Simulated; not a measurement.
# GeOC2F8, r2SCAN: a self-consistent calculation at fixed positions

Program: an electronic-structure code (development build), plane waves with its own PAW datasets. The system is an isolated atom, molecule or cluster in a periodic box.

## Input

Lengths are in Å, energies in eV and positions fractional. Keys for the starting density, mixing and convergence are left out.

```yaml
crystal:
  lattice:
    - [15.286023, 0.0, 0.0]
    - [0.0, 16.31326, 0.0]
    - [0.0, 0.0, 15.420649]
  atoms:
    - { symbol: Ge, position: [0.549017246, 0.583269787, 0.452764484] }
    - { symbol: O, position: [0.570186674, 0.478171642, 0.486674014] }
    - { symbol: C, position: [0.487438598, 0.429405544, 0.480267869] }
    - { symbol: C, position: [0.427457476, 0.449957738, 0.559629995] }
    - { symbol: F, position: [0.623583271, 0.614690462, 0.373130513] }
    - { symbol: F, position: [0.437954081, 0.602480744, 0.418563122] }
    - { symbol: F, position: [0.56288045, 0.647286017, 0.550360016] }
    - { symbol: F, position: [0.507353357, 0.352713983, 0.480646487] }
    - { symbol: F, position: [0.444807856, 0.440791626, 0.411594322] }
    - { symbol: F, position: [0.382470791, 0.511993835, 0.551251842] }
    - { symbol: F, position: [0.481504185, 0.462145115, 0.626869487] }
    - { symbol: F, position: [0.376416729, 0.384459292, 0.577253401] }
kpoints:
  mp_grid: { grid: [1, 1, 1], shift: [0.0, 0.0, 0.0] }
magnetization:
  spin_polarized: false
scf:
  occupations: { method: gaussian, width: 0.0499 }
  lower_state_search: "off"
hamiltonian:
  pseudopotentials: { kind: paw }
  xc: r2scan
basis:
  ecutwfc: 500
```

## Result

- Free energy: -11848.6832 eV per cell, -987.3903 eV per atom (its zero depends on the PAW datasets)
- Energy extrapolated to zero smearing: -11848.6832 eV per cell
- Valence electrons: 84
- k-points at the start of the run: 1
- Spin: not polarised

Electrons near each atom are the smooth valence density's integral over a sphere (radii in Å: Ge 1.40, O 0.95, C 1.06, F 0.96). The spheres may overlap, only waves up to 11 Å⁻¹ are summed, and the values aren't ionic charges.

| Atom | Electrons |
|---|---|
| Ge 1 | 14.16 |
| O 2 | 5.77 |
| C 3 | 5.98 |
| C 4 | 6.25 |
| F 5 | 6.71 |
| F 6 | 6.69 |
| F 7 | 6.67 |
| F 8 | 6.95 |
| F 9 | 6.99 |
| F 10 | 7.02 |
| F 11 | 6.90 |
| F 12 | 6.88 |

Long-wave Fourier components of the smooth valence density, as its integral over the cell times exp(-iG·r), in electrons:

| h k l | d, Å | Re | Im |
|---|---|---|---|
| 0 1 0 | 16.313 | -69.3 | 3.75 |
| 0 0 1 | 15.421 | -74.2 | -3.80 |
| 1 0 0 | 15.286 | -73.8 | -2.77 |
| 0 1 1 | 11.206 | 67.9 | -0.12 |
| 0 1 -1 | 11.206 | 54.3 | -5.29 |
| 1 1 0 | 11.154 | 51.3 | 0.79 |
| 1 -1 0 | 11.154 | 70.6 | 6.53 |
| 1 0 1 | 10.856 | 71.8 | 6.13 |
| 1 0 -1 | 10.856 | 59.1 | -0.73 |
| 1 1 1 | 9.038 | -56.3 | -3.49 |
| 1 1 -1 | 9.038 | -35.3 | 1.03 |
| 1 -1 1 | 9.038 | -62.0 | -8.02 |
| 1 -1 -1 | 9.038 | -61.7 | -3.04 |
| 0 2 0 | 8.157 | 34.5 | -4.71 |

This state isn't known to be the ground state.
